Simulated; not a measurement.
# Ge4Ce2, r2SCAN: a self-consistent calculation at fixed positions

Program: an electronic-structure code (development build), plane waves with its own PAW datasets. The cell matches entry 1529991 of the Crystallography Open Database, at 0.973 times its volume per atom.

## Input

Lengths are in Å, energies in eV and positions fractional. Keys for the starting density, mixing and convergence are left out.

```yaml
crystal:
  lattice:
    - [0.0, 4.172008, 0.0]
    - [4.172008, 0.0, 0.0]
    - [2.086004, 2.086004, -7.027009]
  atoms:
    - { symbol: Ge, position: [0.415, 0.415, 0.17] }
    - { symbol: Ge, position: [0.165, 0.665, 0.67] }
    - { symbol: Ge, position: [0.335, 0.835, 0.33] }
    - { symbol: Ge, position: [0.585, 0.585, 0.83] }
    - { symbol: Ce, position: [0.0, 0.0, 0.0] }
    - { symbol: Ce, position: [0.75, 0.25, 0.5] }
kpoints:
  mp_grid: { grid: [5, 5, 3], shift: [0.5, 0.5, 0.0] }
magnetization:
  spin_polarized: false
scf:
  occupations: { method: gaussian, width: 0.0403 }
  lower_state_search: standard
hamiltonian:
  pseudopotentials: { kind: paw }
  xc: r2scan
basis:
  ecutwfc: 500
```

## Result

- Free energy: -30394.1770 eV per cell, -5065.6962 eV per atom (its zero depends on the PAW datasets)
- Energy extrapolated to zero smearing: -30394.1720 eV per cell
- Valence electrons: 80
- k-points at the start of the run: 24
- Spin: not polarised

Electrons near each atom are the smooth valence density's integral over a sphere (radii in Å: Ge 1.40, Ce 1.40). The spheres may overlap, only waves up to 11 Å⁻¹ are summed, and the values aren't ionic charges.

| Atom | Electrons |
|---|---|
| Ge 1 | 13.41 |
| Ge 2 | 13.41 |
| Ge 3 | 13.41 |
| Ge 4 | 13.41 |
| Ce 5 | 9.42 |
| Ce 6 | 9.42 |

Long-wave Fourier components of the smooth valence density, as its integral over the cell times exp(-iG·r), in electrons:

| h k l | d, Å | Re | Im |
|---|---|---|---|
| 0 1 0 | 3.999 | -12.5 | 12.5 |
| 0 1 1 | 3.999 | -12.5 | -12.5 |
| 1 0 0 | 3.999 | -12.5 | -12.5 |
| 1 0 1 | 3.999 | -12.5 | 12.5 |
| 0 0 2 | 3.514 | -11.2 | 0.00 |
| 0 1 2 | 3.116 | 5.39 | -5.39 |
| 0 1 -1 | 3.116 | 5.39 | 5.39 |
| 1 0 2 | 3.116 | 5.39 | 5.39 |
| 1 0 -1 | 3.116 | 5.39 | -5.39 |
| 1 1 0 | 2.720 | 25.0 | 0.00 |
| 1 1 2 | 2.720 | 25.0 | 0.00 |
| 1 -1 1 | 2.720 | 25.0 | 0.00 |
| 1 -1 -1 | 2.720 | 25.0 | 0.00 |
| 0 1 3 | 2.331 | 17.2 | 17.2 |

This state isn't known to be the ground state.
